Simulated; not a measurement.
# Y4Na4S8, r2SCAN: a self-consistent calculation at fixed positions

Program: an electronic-structure code (development build), plane waves with its own PAW datasets. The cell is a slab in vacuum. It was generated, and needn't be a real material.

## Input

Lengths are in Å, energies in eV and positions fractional. Keys for the starting density, mixing and convergence are left out.

```yaml
crystal:
  lattice:
    - [4.006524, 0.0, 0.0]
    - [2.003634, 6.799094, 0.0]
    - [0.0, 0.0, 29.77197537]
  atoms:
    - { symbol: "Y", position: [0.229181, 0.451752, 0.34190219] }
    - { symbol: "Y", position: [0.757292, 0.353764, 0.45857118] }
    - { symbol: "Y", position: [0.289785, 0.262225, 0.56872975] }
    - { symbol: "Y", position: [0.872896, 0.173948, 0.686488] }
    - { symbol: Na, position: [0.927547, 0.002199, 0.28550339] }
    - { symbol: Na, position: [0.502327, 0.893657, 0.39887685] }
    - { symbol: Na, position: [0.041013, 0.819957, 0.51332828] }
    - { symbol: Na, position: [0.561587, 0.73966, 0.62819687] }
    - { symbol: S, position: [0.594008, 0.697521, 0.31219899] }
    - { symbol: S, position: [0.122937, 0.608693, 0.42722454] }
    - { symbol: S, position: [0.674051, 0.529933, 0.53823041] }
    - { symbol: S, position: [0.190385, 0.443086, 0.65555938] }
    - { symbol: S, position: [0.832168, 0.206676, 0.36738277] }
    - { symbol: S, position: [0.377179, 0.10216, 0.48493722] }
    - { symbol: S, position: [0.947145, 0.026746, 0.60160014] }
    - { symbol: S, position: [0.48021, 0.932538, 0.71449661] }
kpoints:
  mp_grid: { grid: [5, 3, 1], shift: [0.0, 0.0, 0.0] }
magnetization:
  spin_polarized: false
scf:
  occupations: { method: cold, width: 0.0122 }
  lower_state_search: "off"
hamiltonian:
  pseudopotentials: { kind: paw }
  xc: r2scan
efield:
  axis: 3
  dipole_correction: true
basis:
  ecutwfc: 500
```

## Result

- Free energy: -28669.7647 eV per cell, -1791.8603 eV per atom (its zero depends on the PAW datasets)
- Energy extrapolated to zero smearing: -28669.7647 eV per cell
- Valence electrons: 128
- k-points at the start of the run: 8
- Spin: not polarised

Electrons near each atom are the smooth valence density's integral over a sphere (radii in Å: Y 1.40, Na 1.40, S 1.32). The spheres may overlap, only waves up to 11 Å⁻¹ are summed, and the values aren't ionic charges.

| Atom | Electrons |
|---|---|
| Y 1 | 8.77 |
| Y 2 | 8.78 |
| Y 3 | 8.76 |
| Y 4 | 8.73 |
| Na 5 | 8.18 |
| Na 6 | 8.23 |
| Na 7 | 8.24 |
| Na 8 | 8.24 |
| S 9 | 5.33 |
| S 10 | 5.39 |
| S 11 | 5.40 |
| S 12 | 5.31 |
| S 13 | 5.41 |
| S 14 | 5.44 |
| S 15 | 5.43 |
| S 16 | 5.25 |

Long-wave Fourier components of the smooth valence density, as its integral over the cell times exp(-iG·r), in electrons:

| h k l | d, Å | Re | Im |
|---|---|---|---|
| 0 0 1 | 29.772 | -87.6 | -1.50 |
| 0 0 2 | 14.886 | 11.4 | 0.74 |
| 0 0 3 | 9.924 | 25.6 | 1.20 |
| 0 0 4 | 7.443 | -9.03 | -1.30 |
| 0 1 0 | 6.799 | 6.62 | -5.41 |
| 0 1 1 | 6.628 | 5.71 | 9.11 |
| 0 1 -1 | 6.628 | -4.51 | -0.41 |
| 0 1 2 | 6.184 | -12.7 | -7.03 |
| 0 1 -2 | 6.184 | -5.72 | 3.64 |
| 0 0 5 | 5.954 | -14.4 | -0.79 |
| 0 1 3 | 5.609 | 0.64 | 1.19 |
| 0 1 -3 | 5.609 | 5.28 | -2.06 |
| 0 1 4 | 5.020 | 12.1 | 2.10 |
| 0 1 -4 | 5.020 | 5.05 | -2.96 |

This state isn't known to be the ground state.
